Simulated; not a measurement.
# B2Au, LDA: a self-consistent calculation at fixed positions

Program: an electronic-structure code (development build), plane waves with its own PAW datasets. The cell matches entry 1510576 of the Crystallography Open Database, at 0.982 times its volume per atom.

## Input

Lengths are in Å, energies in eV and positions fractional. Keys for the starting density, mixing and convergence are left out.

```yaml
crystal:
  lattice:
    - [3.121381, 0.0, 0.0]
    - [-1.560691, 2.703196, 0.0]
    - [0.0, 0.0, 3.499128]
  atoms:
    - { symbol: B, position: [0.3333, 0.6667, 0.5] }
    - { symbol: B, position: [0.6666, 0.3333, 0.5] }
    - { symbol: Au, position: [0.0, 0.0, 0.0] }
kpoints:
  mp_grid: { grid: [7, 7, 5], shift: [0.0, 0.0, 0.5] }
magnetization:
  spin_polarized: false
scf:
  occupations: { method: methfessel_paxton, width: 0.0439 }
  lower_state_search: "off"
hamiltonian:
  pseudopotentials: { kind: paw }
  xc: lda
basis:
  ecutwfc: 420
```

## Result

- Free energy: -13161.9929 eV per cell, -4387.3310 eV per atom (its zero depends on the PAW datasets)
- Energy extrapolated to zero smearing: -13161.9927 eV per cell
- Valence electrons: 25
- k-points at the start of the run: 48
- Spin: not polarised

Electrons near each atom are the smooth valence density's integral over a sphere (radii in Å: B 1.15, Au 1.40). The spheres may overlap, only waves up to 11 Å⁻¹ are summed, and the values aren't ionic charges.

| Atom | Electrons |
|---|---|
| B 1 | 3.12 |
| B 2 | 3.12 |
| Au 3 | 18.04 |

Long-wave Fourier components of the smooth valence density, as its integral over the cell times exp(-iG·r), in electrons:

| h k l | d, Å | Re | Im |
|---|---|---|---|
| 0 0 1 | 3.499 | 9.70 | 0.00 |
| 0 1 0 | 2.703 | 9.45 | 0.00 |
| 1 -1 0 | 2.703 | 9.45 | 0.00 |
| 1 0 0 | 2.703 | 9.45 | 0.00 |
| 0 1 1 | 2.139 | 8.53 | 0.00 |
| 0 1 -1 | 2.139 | 8.53 | 0.00 |
| 1 0 1 | 2.139 | 8.53 | 0.00 |
| 1 0 -1 | 2.139 | 8.53 | 0.00 |
| 1 -1 1 | 2.139 | 8.53 | 0.00 |
| 1 -1 -1 | 2.139 | 8.53 | 0.00 |
| 0 0 2 | 1.750 | 6.25 | 0.00 |
| 1 1 0 | 1.561 | 4.22 | 0.00 |
| 1 -2 0 | 1.561 | 4.22 | 0.00 |
| 2 -1 0 | 1.561 | 4.22 | 0.00 |

This state isn't known to be the ground state.
